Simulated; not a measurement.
# Ca2In2Ag10, r2SCAN: a self-consistent calculation at fixed positions

Program: an electronic-structure code (development build), plane waves with its own PAW datasets. The cell is a slab in vacuum. It was generated, and needn't be a real material.

## Input

Lengths are in Å, energies in eV and positions fractional. Keys for the starting density, mixing and convergence are left out.

```yaml
crystal:
  lattice:
    - [5.396468, 0.0, 0.0]
    - [0.092152, -11.286958, 0.0]
    - [0.0, 0.0, 16.393481]
  atoms:
    - { symbol: Ca, position: [0.958359, 0.017521, 0.020822] }
    - { symbol: Ca, position: [0.476763, 0.505727, 0.020748] }
    - { symbol: In, position: [0.447287, 0.215067, 0.07958] }
    - { symbol: In, position: [0.984918, 0.920945, 0.234159] }
    - { symbol: Ag, position: [0.466027, 0.589188, 0.203907] }
    - { symbol: Ag, position: [0.008549, 0.553566, 0.10203] }
    - { symbol: Ag, position: [0.965395, 0.16779, 0.178466] }
    - { symbol: Ag, position: [0.445224, 0.958501, 0.123898] }
    - { symbol: Ag, position: [0.712452, 0.364551, 0.204088] }
    - { symbol: Ag, position: [0.970323, 0.318499, 0.062219] }
    - { symbol: Ag, position: [0.202753, 0.375101, 0.20031] }
    - { symbol: Ag, position: [0.245636, 0.771641, 0.11669] }
    - { symbol: Ag, position: [0.490997, 0.831397, 0.237042] }
    - { symbol: Ag, position: [0.735855, 0.765437, 0.106045] }
kpoints:
  mp_grid: { grid: [4, 2, 1], shift: [0.5, 0.0, 0.0] }
magnetization:
  spin_polarized: false
scf:
  occupations: { method: fermi_dirac, width: 0.0101 }
  lower_state_search: "off"
hamiltonian:
  pseudopotentials: { kind: paw }
  xc: r2scan
basis:
  ecutwfc: 500
```

## Result

- Free energy: -90900.1465 eV per cell, -6492.8676 eV per atom (its zero depends on the PAW datasets)
- Energy extrapolated to zero smearing: -90900.1462 eV per cell
- Valence electrons: 236
- k-points at the start of the run: 4
- Spin: not polarised

Electrons near each atom are the smooth valence density's integral over a sphere (radii in Å: Ca 1.40, In 1.40, Ag 1.40). The spheres may overlap, only waves up to 11 Å⁻¹ are summed, and the values aren't ionic charges.

| Atom | Electrons |
|---|---|
| Ca 1 | 8.28 |
| Ca 2 | 8.30 |
| In 3 | 11.39 |
| In 4 | 11.37 |
| Ag 5 | 18.03 |
| Ag 6 | 18.09 |
| Ag 7 | 18.14 |
| Ag 8 | 18.35 |
| Ag 9 | 18.12 |
| Ag 10 | 18.17 |
| Ag 11 | 18.16 |
| Ag 12 | 18.37 |
| Ag 13 | 18.33 |
| Ag 14 | 18.18 |

Long-wave Fourier components of the smooth valence density, as its integral over the cell times exp(-iG·r), in electrons:

| h k l | d, Å | Re | Im |
|---|---|---|---|
| 0 0 1 | 16.393 | 132 | -166 |
| 0 1 0 | 11.287 | -12.1 | 6.68 |
| 0 1 1 | 9.297 | 0.44 | 6.92 |
| 0 1 -1 | 9.297 | -18.1 | -8.40 |
| 0 0 2 | 8.197 | -37.0 | -147 |
| 0 1 2 | 6.632 | 6.40 | 1.37 |
| 0 1 -2 | 6.632 | -5.10 | -17.3 |
| 0 2 0 | 5.644 | -16.5 | 38.7 |
| 0 0 3 | 5.465 | -74.0 | -27.4 |
| 1 0 0 | 5.396 | 1.03 | -5.68 |
| 0 2 1 | 5.336 | 24.3 | 25.1 |
| 0 2 -1 | 5.336 | -43.9 | -4.77 |
| 1 0 1 | 5.126 | 4.45 | 3.19 |
| 1 0 -1 | 5.126 | 15.1 | -9.29 |

This state isn't known to be the ground state.
